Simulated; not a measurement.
# Rh4Sm2, a composed functional: a self-consistent calculation at fixed positions

Program: an electronic-structure code (development build), plane waves with its own PAW datasets. The cell is a known structure type with other elements put in, at an estimated volume. It was generated, and needn't be a real material.

## Input

Lengths are in Å, energies in eV and positions fractional. Keys for the starting density, mixing and convergence are left out.

```yaml
crystal:
  lattice:
    - [0.0, 3.935746, 3.935746]
    - [3.935746, 0.0, 3.935746]
    - [3.935746, 3.935746, 0.0]
  atoms:
    - { symbol: Rh, position: [0.625, 0.625, 0.625] }
    - { symbol: Rh, position: [0.125, 0.625, 0.625] }
    - { symbol: Rh, position: [0.625, 0.625, 0.125] }
    - { symbol: Rh, position: [0.625, 0.125, 0.625] }
    - { symbol: Sm, position: [0.0, 0.0, 0.0] }
    - { symbol: Sm, position: [0.25, 0.25, 0.25] }
kpoints:
  mp_grid: { grid: [2, 2, 2], shift: [0, 0, 0] }
magnetization:
  spin_polarized: false
scf:
  occupations: { method: fermi_dirac }
hamiltonian:
  pseudopotentials: { kind: paw }
  xc:
    exchange: pbe
    correlation: pbe
    exx: { coeff: 0.111, omega: 0.316 }
basis:
  ecutwfc: 420
```

## Result

The hybrid ran on the mesh above. Its free energy and density were then corrected to a 4×4×4 mesh, by adding the change that a PBE run showed between the two meshes.

- Free energy: -42098.1375 eV per cell, -7016.3562 eV per atom (its zero depends on the PAW datasets)
- Valence electrons: 100
- Spin: not polarised

Electrons near each atom are the smooth valence density's integral over a sphere (radii in Å: Rh 1.40, Sm 1.40). The spheres may overlap, only waves up to 11 Å⁻¹ are summed, and the values aren't ionic charges.

| Atom | Electrons |
|---|---|
| Rh 1 | 16.15 |
| Rh 2 | 16.15 |
| Rh 3 | 16.16 |
| Rh 4 | 16.15 |
| Sm 5 | 13.67 |
| Sm 6 | 13.67 |

Long-wave Fourier components of the smooth valence density, as its integral over the cell times exp(-iG·r), in electrons:

| h k l | d, Å | Re | Im |
|---|---|---|---|
| 0 0 1 | 4.545 | -7.73 | 7.73 |
| 0 1 0 | 4.545 | -7.73 | 7.73 |
| 1 0 0 | 4.545 | -7.73 | 7.73 |
| 1 1 1 | 4.545 | -7.73 | -7.73 |
| 1 2 1 | 2.783 | 15.9 | 0.00 |
| 2 1 1 | 2.783 | 15.9 | 0.00 |
| 0 1 -1 | 2.783 | 15.9 | 0.00 |
| 1 0 -1 | 2.783 | 15.9 | 0.00 |
| 1 1 2 | 2.783 | 15.9 | 0.00 |
| 1 -1 0 | 2.783 | 15.9 | 0.00 |
| 1 1 -1 | 2.373 | 18.6 | -18.6 |
| 1 2 0 | 2.373 | 18.6 | 18.6 |
| 1 2 2 | 2.373 | 18.6 | -18.6 |
| 2 1 0 | 2.373 | 18.6 | 18.6 |

This state isn't known to be the ground state.
